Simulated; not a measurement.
# Rb2Cl5TeAg2, PBE: a self-consistent calculation at fixed positions

Program: an electronic-structure code (development build), plane waves with its own PAW datasets. The cell is a crystal's, with a point defect. It was generated, and needn't be a real material.

## Input

Lengths are in Å, energies in eV and positions fractional. Keys for the starting density, mixing and convergence are left out.

```yaml
crystal:
  lattice:
    - [3.576318, 6.204939, -0.00404]
    - [-3.606906, 6.2226, -0.017886]
    - [0.011542, -0.010552, 6.009684]
  atoms:
    - { symbol: Rb, position: [0.310679, 0.357027, 0.759028] }
    - { symbol: Rb, position: [0.677876, 0.670405, 0.254435] }
    - { symbol: Cl, position: [0.171219, 0.143194, 0.25973] }
    - { symbol: Te, position: [0.821119, 0.324193, 0.745279] }
    - { symbol: Cl, position: [0.703201, 0.128878, 0.23776] }
    - { symbol: Cl, position: [0.832202, 0.906854, 0.736352] }
    - { symbol: Cl, position: [0.16671, 0.66907, 0.255737] }
    - { symbol: Cl, position: [0.327736, 0.821702, 0.750477] }
    - { symbol: Ag, position: [0.974046, 0.018253, 0.02324] }
    - { symbol: Ag, position: [0.971683, 0.000588, 0.536292] }
kpoints:
  mp_grid: { grid: [3, 3, 3], shift: [0.0, 0.0, 0.5] }
magnetization:
  spin_polarized: false
scf:
  occupations: { method: fermi_dirac }
  lower_state_search: "off"
hamiltonian:
  pseudopotentials: { kind: paw }
  xc: pbe
basis:
  ecutwfc: 420
```

## Result

- Free energy: -34096.2978 eV per cell, -3409.6298 eV per atom (its zero depends on the PAW datasets)
- Energy extrapolated to zero smearing: -34096.2015 eV per cell
- Valence electrons: 107
- k-points at the start of the run: 14
- Spin: not polarised

Electrons near each atom are the smooth valence density's integral over a sphere (radii in Å: Rb 1.40, Cl 1.28, Te 1.40, Ag 1.40). The spheres may overlap, only waves up to 11 Å⁻¹ are summed, and the values aren't ionic charges.

| Atom | Electrons |
|---|---|
| Rb 1 | 7.44 |
| Rb 2 | 7.44 |
| Cl 3 | 6.22 |
| Te 4 | 14.27 |
| Cl 5 | 6.47 |
| Cl 6 | 6.92 |
| Cl 7 | 6.22 |
| Cl 8 | 6.21 |
| Ag 9 | 18.53 |
| Ag 10 | 18.91 |

Long-wave Fourier components of the smooth valence density, as its integral over the cell times exp(-iG·r), in electrons:

| h k l | d, Å | Re | Im |
|---|---|---|---|
| 0 1 0 | 6.232 | 32.3 | -8.84 |
| 1 1 0 | 6.214 | 41.3 | -0.85 |
| 1 0 0 | 6.206 | 37.8 | 13.0 |
| 0 0 1 | 6.010 | -0.52 | 9.04 |
| 0 1 -1 | 4.337 | -9.75 | 0.56 |
| 1 1 -1 | 4.327 | -1.89 | -9.78 |
| 1 0 1 | 4.321 | -4.68 | 2.82 |
| 0 1 1 | 4.315 | 9.79 | -4.95 |
| 1 0 -1 | 4.314 | 3.73 | -3.91 |
| 1 1 1 | 4.312 | 2.84 | 7.55 |
| 1 2 0 | 3.596 | 24.4 | 2.22 |
| 1 -1 0 | 3.592 | 21.7 | 10.8 |
| 2 1 0 | 3.581 | 34.6 | 11.7 |
| 0 2 0 | 3.116 | 12.4 | 1.25 |

This state isn't known to be the ground state.
